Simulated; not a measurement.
# Ag2Al2Se4, a composed functional: a self-consistent calculation at fixed positions

Program: an electronic-structure code (development build), plane waves with its own PAW datasets. The cell is a known structure type with other elements put in, at an estimated volume. It was generated, and needn't be a real material.

## Input

Lengths are in Å, energies in eV and positions fractional. Keys for the starting density, mixing and convergence are left out.

```yaml
crystal:
  lattice:
    - [0.0, 5.729325, 0.0]
    - [5.729325, 0.0, 0.0]
    - [2.864663, 2.864663, -5.609445]
  atoms:
    - { symbol: Ag, position: [0.0, 0.0, 0.0] }
    - { symbol: Ag, position: [0.75, 0.25, 0.5] }
    - { symbol: Al, position: [0.5, 0.5, 0.0] }
    - { symbol: Al, position: [0.25, 0.75, 0.5] }
    - { symbol: Se, position: [0.375, 0.393, 0.75] }
    - { symbol: Se, position: [0.607, 0.125, 0.25] }
    - { symbol: Se, position: [0.875, 0.857, 0.75] }
    - { symbol: Se, position: [0.143, 0.625, 0.25] }
kpoints:
  mp_grid: { grid: [2, 2, 2], shift: [0, 0, 0] }
magnetization:
  spin_polarized: false
scf:
  occupations: { method: fermi_dirac }
hamiltonian:
  pseudopotentials: { kind: paw }
  xc:
    exchange: pbe
    correlation: pbe
    exx: { coeff: 0.347, omega: 0.118 }
basis:
  ecutwfc: 420
```

## Result

The hybrid ran on the mesh above. Its free energy and density were then corrected to a 4×4×3 mesh, by adding the change that a PBE run showed between the two meshes.

- Free energy: -38156.8537 eV per cell, -4769.6067 eV per atom (its zero depends on the PAW datasets)
- Valence electrons: 108
- k-points at the start of the run: 4
- Spin: not polarised

Electrons near each atom are the smooth valence density's integral over a sphere (radii in Å: Ag 1.40, Al 1.40, Se 1.40). The spheres may overlap, only waves up to 11 Å⁻¹ are summed, and the values aren't ionic charges.

| Atom | Electrons |
|---|---|
| Ag 1 | 18.26 |
| Ag 2 | 18.26 |
| Al 3 | 2.21 |
| Al 4 | 2.21 |
| Se 5 | 15.27 |
| Se 6 | 15.27 |
| Se 7 | 15.27 |
| Se 8 | 15.27 |

Long-wave Fourier components of the smooth valence density, as its integral over the cell times exp(-iG·r), in electrons:

| h k l | d, Å | Re | Im |
|---|---|---|---|
| 0 1 0 | 5.103 | 12.5 | -12.5 |
| 0 1 1 | 5.103 | 12.5 | 12.5 |
| 1 0 0 | 5.103 | 12.5 | 12.5 |
| 1 0 1 | 5.103 | 12.5 | -12.5 |
| 1 1 2 | 3.284 | 28.1 | -45.9 |
| 1 -1 1 | 3.284 | 28.1 | 45.9 |
| 1 -1 -1 | 3.284 | 28.1 | -45.9 |
| 1 1 0 | 3.284 | 28.1 | 45.9 |
| 0 1 2 | 3.132 | 14.4 | -14.4 |
| 0 1 -1 | 3.132 | 14.4 | 14.4 |
| 1 0 2 | 3.132 | 14.4 | 14.4 |
| 1 0 -1 | 3.132 | 14.4 | -14.4 |
| 0 2 1 | 2.865 | -16.5 | 0.00 |
| 2 0 1 | 2.865 | -16.5 | 0.00 |

This state isn't known to be the ground state.
